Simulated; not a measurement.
# Yb2Ir4, r2SCAN +U: a self-consistent calculation at fixed positions

Program: an electronic-structure code (development build), plane waves with its own PAW datasets. The cell matches entry 1537899 of the Crystallography Open Database, at 0.991 times its volume per atom.

## Input

Lengths are in Å, energies in eV and positions fractional. Keys for the starting density, mixing and convergence are left out.

```yaml
crystal:
  lattice:
    - [0.0, 3.72663402, 3.72663402]
    - [3.72663402, 0.0, 3.72663402]
    - [3.72663402, 3.72663402, 0.0]
  atoms:
    - { symbol: Yb, position: [0.0, 0.0, 0.0], spin: 1.0 }
    - { symbol: Yb, position: [0.25, 0.25, 0.25], spin: -1.0 }
    - { symbol: Ir, position: [0.625, 0.625, 0.625], spin: 1.0 }
    - { symbol: Ir, position: [0.125, 0.625, 0.625], spin: -1.0 }
    - { symbol: Ir, position: [0.625, 0.625, 0.125], spin: 1.0 }
    - { symbol: Ir, position: [0.625, 0.125, 0.625], spin: -1.0 }
kpoints:
  mp_grid: { grid: [4, 4, 4], shift: [0.0, 0.0, 0.0] }
magnetization:
  spin_polarized: true
scf:
  occupations: { method: gaussian, width: 0.0364 }
hamiltonian:
  pseudopotentials: { kind: paw }
  xc: r2scan
  hubbard:
    projectors: all-electron-ortho-atomic
    sites:
      - { species: Ir, l: d, u_eff: 3.86 }
      - { species: Yb, l: f, u_eff: 6.75 }
basis:
  ecutwfc: 500
```

## Result

- Free energy: -75397.3007 eV per cell, -12566.2168 eV per atom (its zero depends on the PAW datasets)
- Energy extrapolated to zero smearing: -75397.2999 eV per cell
- Valence electrons: 116
- k-points at the start of the run: 36 (the crystal's symmetry wasn't imposed)
- Spin: collinear
- Total spin moment of the cell: about 0.6 μB

Electrons near each atom are the smooth valence density's integral over a sphere (radii in Å: Yb 1.40, Ir 1.40). The spheres may overlap, only waves up to 11 Å⁻¹ are summed, and the values aren't ionic charges. The spin moments are the program's own, from other spheres that don't overlap.

| Atom | Electrons | Spin moment, μB |
|---|---|---|
| Yb 1 | 21.87 | 1.00 |
| Yb 2 | 22.27 | 0.00 |
| Ir 3 | 16.32 | -0.10 |
| Ir 4 | 16.32 | -0.10 |
| Ir 5 | 16.32 | -0.10 |
| Ir 6 | 16.32 | -0.11 |

Long-wave Fourier components of the smooth valence density, as its integral over the cell times exp(-iG·r), in electrons:

| h k l | d, Å | Re | Im |
|---|---|---|---|
| 0 0 1 | 4.303 | 0.85 | -1.13 |
| 0 1 0 | 4.303 | 0.85 | -1.13 |
| 1 0 0 | 4.303 | 0.85 | -1.13 |
| 1 1 1 | 4.303 | 0.85 | 1.13 |
| 0 1 1 | 3.727 | -0.32 | 0.00 |
| 1 0 1 | 3.727 | -0.32 | 0.00 |
| 1 1 0 | 3.727 | -0.32 | 0.00 |
| 1 2 1 | 2.635 | 29.9 | 0.00 |
| 2 1 1 | 2.635 | 29.9 | 0.00 |
| 0 1 -1 | 2.635 | 29.9 | 0.00 |
| 1 0 -1 | 2.635 | 29.9 | 0.00 |
| 1 1 2 | 2.635 | 29.9 | 0.00 |
| 1 -1 0 | 2.635 | 29.9 | 0.00 |
| 1 2 0 | 2.247 | 23.0 | 23.4 |

A later search on this cell and these settings reached a lower state, so the state above isn't the ground state.
